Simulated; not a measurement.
# O6B2Gd2, r2SCAN +U: a self-consistent calculation at fixed positions

Program: an electronic-structure code (development build), plane waves with its own PAW datasets. The cell matches entry 4001742 of the Crystallography Open Database, at 1.001 times its volume per atom.

## Input

Lengths are in Å, energies in eV and positions fractional. Keys for the starting density, mixing and convergence are left out.

```yaml
crystal:
  lattice:
    - [2.058485, 3.5654, 0.0]
    - [-2.058485, 3.5654, 0.0]
    - [0.0, 0.0, 8.595279]
  atoms:
    - { symbol: O, position: [0.148, 0.148, 0.25] }
    - { symbol: O, position: [0.852, 0.296, 0.75] }
    - { symbol: O, position: [0.704, 0.148, 0.25] }
    - { symbol: O, position: [0.852, 0.852, 0.75] }
    - { symbol: O, position: [0.148, 0.704, 0.25] }
    - { symbol: O, position: [0.296, 0.852, 0.75] }
    - { symbol: B, position: [0.3333, 0.3334, 0.25] }
    - { symbol: B, position: [0.6666, 0.6667, 0.75] }
    - { symbol: Gd, position: [0.0, 0.0, 0.0] }
    - { symbol: Gd, position: [0.0, 0.0, 0.5] }
kpoints:
  mp_grid: { grid: [5, 5, 2], shift: [0.0, 0.0, 0.0] }
magnetization:
  spin_polarized: false
scf:
  occupations: { method: fermi_dirac, width: 0.0791 }
hamiltonian:
  pseudopotentials: { kind: paw }
  xc: r2scan
  hubbard:
    projectors: all-electron-ortho-atomic
    sites: [{ species: Gd, l: f, u: 7.43, j: 0.72 }]
basis:
  ecutwfc: 500
```

## Result

- Free energy: -22396.5306 eV per cell, -2239.6531 eV per atom (its zero depends on the PAW datasets)
- Energy extrapolated to zero smearing: -22396.5024 eV per cell
- Valence electrons: 78
- k-points at the start of the run: 18
- Spin: not polarised

Electrons near each atom are the smooth valence density's integral over a sphere (radii in Å: O 0.95, B 1.15, Gd 1.40). The spheres may overlap, only waves up to 11 Å⁻¹ are summed, and the values aren't ionic charges.

| Atom | Electrons |
|---|---|
| O 1 | 5.95 |
| O 2 | 5.95 |
| O 3 | 5.95 |
| O 4 | 5.95 |
| O 5 | 5.95 |
| O 6 | 5.95 |
| B 7 | 6.19 |
| B 8 | 6.19 |
| Gd 9 | 16.07 |
| Gd 10 | 16.07 |

Eigenvalues of the Hubbard occupation matrices (for one spin):

- Gd 9 4f: 0.00 0.01 0.01 0.99 0.99 0.99 0.99
- Gd 10 4f: 0.00 0.01 0.01 0.99 0.99 0.99 0.99

Long-wave Fourier components of the smooth valence density, as its integral over the cell times exp(-iG·r), in electrons:

| h k l | d, Å | Re | Im |
|---|---|---|---|
| 0 0 2 | 4.298 | -9.10 | 0.00 |
| 0 1 0 | 3.565 | 31.8 | 0.00 |
| 1 0 0 | 3.565 | 31.8 | 0.00 |
| 1 1 0 | 3.565 | 31.8 | 0.00 |
| 0 1 1 | 3.293 | -8.60 | 0.00 |
| 0 1 -1 | 3.293 | 8.60 | 0.00 |
| 1 0 1 | 3.293 | -8.60 | 0.00 |
| 1 0 -1 | 3.293 | 8.60 | 0.00 |
| 1 1 1 | 3.293 | 8.60 | 0.00 |
| 1 1 -1 | 3.293 | -8.60 | 0.00 |
| 0 1 2 | 2.744 | 13.6 | 0.00 |
| 0 1 -2 | 2.744 | 13.6 | 0.00 |
| 1 0 2 | 2.744 | 13.6 | 0.00 |
| 1 0 -2 | 2.744 | 13.6 | 0.00 |

This state isn't known to be the ground state.
